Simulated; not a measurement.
# SrO2, r2SCAN: a self-consistent calculation at fixed positions

Program: an electronic-structure code (development build), plane waves with its own PAW datasets. The cell is strained, with displaced atoms. It was generated, and needn't be a real material.

## Input

Lengths are in Å, energies in eV and positions fractional. Keys for the starting density, mixing and convergence are left out.

```yaml
crystal:
  lattice:
    - [0.021004, 3.536214, -0.028299]
    - [3.555231, 0.021004, -0.006718]
    - [1.794315, 1.804716, -3.322524]
  atoms:
    - { symbol: Sr, position: [0.007654, 0.0126, 0.007749] }
    - { symbol: O, position: [0.383409, 0.41399, 0.228456] }
    - { symbol: O, position: [0.630741, 0.617551, 0.794185] }
kpoints:
  mp_grid: { grid: [6, 6, 5], shift: [0.5, 0.5, 0.0] }
magnetization:
  spin_polarized: false
scf:
  occupations: { method: fermi_dirac }
  lower_state_search: "off"
hamiltonian:
  pseudopotentials: { kind: paw }
  xc: r2scan
basis:
  ecutwfc: 500
```

## Result

- Free energy: -4693.3134 eV per cell, -1564.4378 eV per atom (its zero depends on the PAW datasets)
- Energy extrapolated to zero smearing: -4693.3134 eV per cell
- Valence electrons: 22
- k-points at the start of the run: 90
- Spin: not polarised

Electrons near each atom are the smooth valence density's integral over a sphere (radii in Å: Sr 1.40, O 0.95). The spheres may overlap, only waves up to 11 Å⁻¹ are summed, and the values aren't ionic charges.

| Atom | Electrons |
|---|---|
| Sr 1 | 8.09 |
| O 2 | 5.77 |
| O 3 | 5.77 |

Long-wave Fourier components of the smooth valence density, as the integral over the cell of the density times exp(-iG·r), in electrons:

| h k l | d, Å | Re | Im |
|---|---|---|---|
| 0 0 1 | 3.305 | 6.87 | -0.37 |
| 1 0 1 | 3.138 | -2.63 | 0.40 |
| 0 1 1 | 3.136 | -1.83 | 0.53 |
| 0 1 0 | 3.126 | -2.36 | 0.33 |
| 1 0 0 | 3.097 | -1.57 | 0.05 |
| 1 1 1 | 2.522 | 11.1 | -2.27 |
| 1 -1 0 | 2.492 | 11.1 | 0.52 |
| 1 1 2 | 2.018 | 3.73 | -0.94 |
| 1 -1 1 | 1.998 | 4.27 | -0.07 |
| 1 1 0 | 1.992 | 3.09 | -0.41 |
| 1 -1 -1 | 1.982 | 2.55 | 0.22 |
| 1 0 2 | 1.883 | 4.22 | -0.72 |
| 0 1 2 | 1.876 | 4.90 | -1.08 |
| 0 1 -1 | 1.870 | 4.50 | -0.13 |

This state isn't known to be the ground state.
